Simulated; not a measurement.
# Fe2O4Li2, PBEsol: a self-consistent calculation at fixed positions

Program: an electronic-structure code (development build), plane waves with its own PAW datasets. The cell is a known structure type with other elements put in, at an estimated volume. It was generated, and needn't be a real material.

## Input

Lengths are in Å, energies in eV and positions fractional. Keys for the starting density, mixing and convergence are left out.

```yaml
crystal:
  lattice:
    - [1.38407883, 0.79910002, 4.80446467]
    - [-1.38407883, 2.39730105, 0.0]
    - [4.15223649, -0.79910002, -4.80446467]
  atoms:
    - { symbol: Fe, position: [0.0, 0.5, 0.5] }
    - { symbol: Fe, position: [0.5, 0.5, 0.0] }
    - { symbol: O, position: [0.4836, 0.7582, 0.7582] }
    - { symbol: O, position: [0.9836, 0.7582, 0.2582] }
    - { symbol: O, position: [0.0164, 0.2418, 0.7418] }
    - { symbol: O, position: [0.5164, 0.2418, 0.2418] }
    - { symbol: Li, position: [0.0, 0.0, 0.0] }
    - { symbol: Li, position: [0.5, 0.0, 0.5] }
kpoints:
  mp_grid: { grid: [5, 7, 4], shift: [0.0, 0.5, 0.5] }
magnetization:
  spin_polarized: false
scf:
  occupations: { method: fermi_dirac }
hamiltonian:
  pseudopotentials: { kind: paw }
  xc: pbesol
basis:
  ecutwfc: 420
```

## Result

- Free energy: -11549.6247 eV per cell, -1443.7031 eV per atom (its zero depends on the PAW datasets)
- Energy extrapolated to zero smearing: -11549.4547 eV per cell
- Valence electrons: 62
- k-points at the start of the run: 70
- Spin: not polarised

Electrons near each atom are the smooth valence density's integral over a sphere (radii in Å: Fe 1.40, O 0.95, Li 1.40). The spheres may overlap, only waves up to 11 Å⁻¹ are summed, and the values aren't ionic charges.

| Atom | Electrons |
|---|---|
| Fe 1 | 17.01 |
| Fe 2 | 17.01 |
| O 3 | 5.73 |
| O 4 | 5.73 |
| O 5 | 5.73 |
| O 6 | 5.73 |
| Li 7 | 3.57 |
| Li 8 | 3.57 |

Long-wave Fourier components of the smooth valence density, as its integral over the cell times exp(-iG·r), in electrons:

| h k l | d, Å | Re | Im |
|---|---|---|---|
| 1 0 -1 | 4.804 | -26.0 | 0.00 |
| 2 0 -2 | 2.402 | 8.77 | 0.00 |
| 0 1 0 | 2.365 | -15.4 | 0.00 |
| 0 1 -2 | 2.365 | -15.4 | 0.00 |
| 1 0 1 | 2.365 | -15.4 | 0.00 |
| 1 1 -1 | 2.275 | 8.06 | 0.00 |
| 1 -1 1 | 2.275 | 8.06 | 0.00 |
| 0 0 2 | 2.275 | 8.06 | 0.00 |
| 1 -1 -1 | 1.996 | 31.4 | 0.00 |
| 1 1 -3 | 1.996 | 31.4 | 0.00 |
| 2 0 0 | 1.996 | 31.4 | 0.00 |
| 2 1 -2 | 1.843 | -9.98 | 0.00 |
| 2 -1 0 | 1.843 | -9.98 | 0.00 |
| 1 0 -3 | 1.843 | -9.98 | 0.00 |

This state isn't known to be the ground state.
